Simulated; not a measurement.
# Sb4Te6La2Cu2P2O2, r2SCAN: a self-consistent calculation at fixed positions

Program: an electronic-structure code (development build), plane waves with its own PAW datasets. The cell is a stack of two films. It was generated, and needn't be a real material.

## Input

Lengths are in Å, energies in eV and positions fractional. Keys for the starting density, mixing and convergence are left out.

```yaml
crystal:
  lattice:
    - [3.815156, 0.099368, 0.070691]
    - [-0.228505, -9.628902, -0.072481]
    - [0.215723, 0.096185, 11.962807]
  atoms:
    - { symbol: Sb, position: [0.997997, 0.250155, 0.037077] }
    - { symbol: Sb, position: [0.502768, 0.166685, 0.357193] }
    - { symbol: Sb, position: [0.509678, 0.606842, 0.222975] }
    - { symbol: Sb, position: [0.019003, 0.522457, 0.550813] }
    - { symbol: Te, position: [0.011805, 0.793586, 0.150009] }
    - { symbol: Te, position: [0.497172, 0.702567, 0.482811] }
    - { symbol: Te, position: [0.510128, 0.069721, 0.102637] }
    - { symbol: Te, position: [0.004986, 0.991922, 0.429327] }
    - { symbol: Te, position: [0.008396, 0.391666, 0.287722] }
    - { symbol: Te, position: [0.494527, 0.301768, 0.615929] }
    - { symbol: La, position: [0.018352, 0.132103, 0.758748] }
    - { symbol: La, position: [0.517808, 0.797733, 0.894164] }
    - { symbol: Cu, position: [0.533564, 0.461837, 0.759215] }
    - { symbol: Cu, position: [0.034256, 0.46087, 0.893491] }
    - { symbol: P, position: [0.025015, 0.646924, 0.757001] }
    - { symbol: P, position: [0.515636, 0.287568, 0.895056] }
    - { symbol: O, position: [0.531177, 0.968665, 0.757174] }
    - { symbol: O, position: [0.025415, 0.967379, 0.893107] }
kpoints:
  mp_grid: { grid: [5, 2, 2], shift: [0.0, 0.0, 0.5] }
magnetization:
  spin_polarized: false
scf:
  occupations: { method: fermi_dirac }
  lower_state_search: "off"
hamiltonian:
  pseudopotentials: { kind: paw }
  xc: r2scan
basis:
  ecutwfc: 500
```

## Result

- Free energy: -96414.1054 eV per cell, -5356.3392 eV per atom (its zero depends on the PAW datasets)
- Energy extrapolated to zero smearing: -96413.9882 eV per cell
- Valence electrons: 238
- k-points at the start of the run: 10
- Spin: not polarised

Electrons near each atom are the smooth valence density's integral over a sphere (radii in Å: Sb 1.40, Te 1.40, La 1.40, Cu 1.40, P 1.39, O 0.95). The spheres may overlap, only waves up to 11 Å⁻¹ are summed, and the values aren't ionic charges.

| Atom | Electrons |
|---|---|
| Sb 1 | 13.26 |
| Sb 2 | 13.11 |
| Sb 3 | 13.06 |
| Sb 4 | 13.15 |
| Te 5 | 14.18 |
| Te 6 | 14.19 |
| Te 7 | 14.21 |
| Te 8 | 14.19 |
| Te 9 | 14.19 |
| Te 10 | 14.41 |
| La 11 | 8.36 |
| La 12 | 8.22 |
| Cu 13 | 18.93 |
| Cu 14 | 18.58 |
| P 15 | 4.50 |
| P 16 | 4.78 |
| O 17 | 5.60 |
| O 18 | 5.62 |

Long-wave Fourier components of the smooth valence density, as its integral over the cell times exp(-iG·r), in electrons:

| h k l | d, Å | Re | Im |
|---|---|---|---|
| 0 0 1 | 11.956 | 3.93 | 5.06 |
| 0 1 0 | 9.619 | -24.5 | -21.2 |
| 0 1 -1 | 7.547 | -2.47 | 18.1 |
| 0 1 1 | 7.443 | 18.8 | -26.8 |
| 0 0 2 | 5.978 | -9.44 | 13.1 |
| 0 1 -2 | 5.110 | 15.7 | 4.74 |
| 0 1 2 | 5.045 | 22.4 | 4.01 |
| 0 2 0 | 4.809 | 18.0 | 1.79 |
| 0 2 -1 | 4.484 | 19.4 | -11.1 |
| 0 2 1 | 4.440 | -22.7 | 36.8 |
| 0 0 3 | 3.985 | -25.6 | -6.93 |
| 1 0 0 | 3.810 | -0.05 | -1.99 |
| 0 2 -2 | 3.773 | -6.95 | -32.4 |
| 0 2 2 | 3.722 | -27.6 | 17.8 |

This state isn't known to be the ground state.
